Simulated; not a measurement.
# Pr3InO, BLYP: a self-consistent calculation at fixed positions

Program: an electronic-structure code (development build), plane waves with its own PAW datasets. The cell matches entry 2215687 of the Crystallography Open Database, at 0.977 times its volume per atom.

## Input

Lengths are in Å, energies in eV and positions fractional. Keys for the starting density, mixing and convergence are left out.

```yaml
crystal:
  lattice:
    - [4.944265, 0.0, 0.0]
    - [0.0, 4.944265, 0.0]
    - [0.0, 0.0, 4.944265]
  atoms:
    - { symbol: Pr, position: [0.0, 0.5, 0.5] }
    - { symbol: Pr, position: [0.5, 0.0, 0.5] }
    - { symbol: Pr, position: [0.5, 0.5, 0.0] }
    - { symbol: In, position: [0.0, 0.0, 0.0] }
    - { symbol: O, position: [0.5, 0.5, 0.5] }
kpoints:
  mp_grid: { grid: [4, 4, 4], shift: [0.0, 0.0, 0.0] }
magnetization:
  spin_polarized: false
scf:
  occupations: { method: cold, width: 0.0339 }
  lower_state_search: "off"
hamiltonian:
  pseudopotentials: { kind: paw }
  xc: blyp
basis:
  ecutwfc: 420
```

## Result

- Free energy: -27048.0217 eV per cell, -5409.6043 eV per atom (its zero depends on the PAW datasets)
- Energy extrapolated to zero smearing: -27048.0179 eV per cell
- Valence electrons: 58
- k-points at the start of the run: 10
- Spin: not polarised

Electrons near each atom are the smooth valence density's integral over a sphere (radii in Å: Pr 1.40, In 1.40, O 0.95). The spheres may overlap, only waves up to 11 Å⁻¹ are summed, and the values aren't ionic charges.

| Atom | Electrons |
|---|---|
| Pr 1 | 10.54 |
| Pr 2 | 10.54 |
| Pr 3 | 10.54 |
| In 4 | 11.56 |
| O 5 | 5.70 |

Long-wave Fourier components of the smooth valence density, as its integral over the cell times exp(-iG·r), in electrons:

| h k l | d, Å | Re | Im |
|---|---|---|---|
| 0 0 1 | 4.944 | -4.08 | 0.00 |
| 0 1 0 | 4.944 | -4.08 | 0.00 |
| 1 0 0 | 4.944 | -4.08 | 0.00 |
| 0 1 1 | 3.496 | 6.65 | 0.00 |
| 0 1 -1 | 3.496 | 6.65 | 0.00 |
| 1 0 1 | 3.496 | 6.65 | 0.00 |
| 1 0 -1 | 3.496 | 6.65 | 0.00 |
| 1 1 0 | 3.496 | 6.65 | 0.00 |
| 1 -1 0 | 3.496 | 6.65 | 0.00 |
| 1 1 1 | 2.855 | 18.5 | 0.00 |
| 1 1 -1 | 2.855 | 18.5 | 0.00 |
| 1 -1 1 | 2.855 | 18.5 | 0.00 |
| 1 -1 -1 | 2.855 | 18.5 | 0.00 |
| 0 0 2 | 2.472 | 22.2 | 0.00 |

This state isn't known to be the ground state.
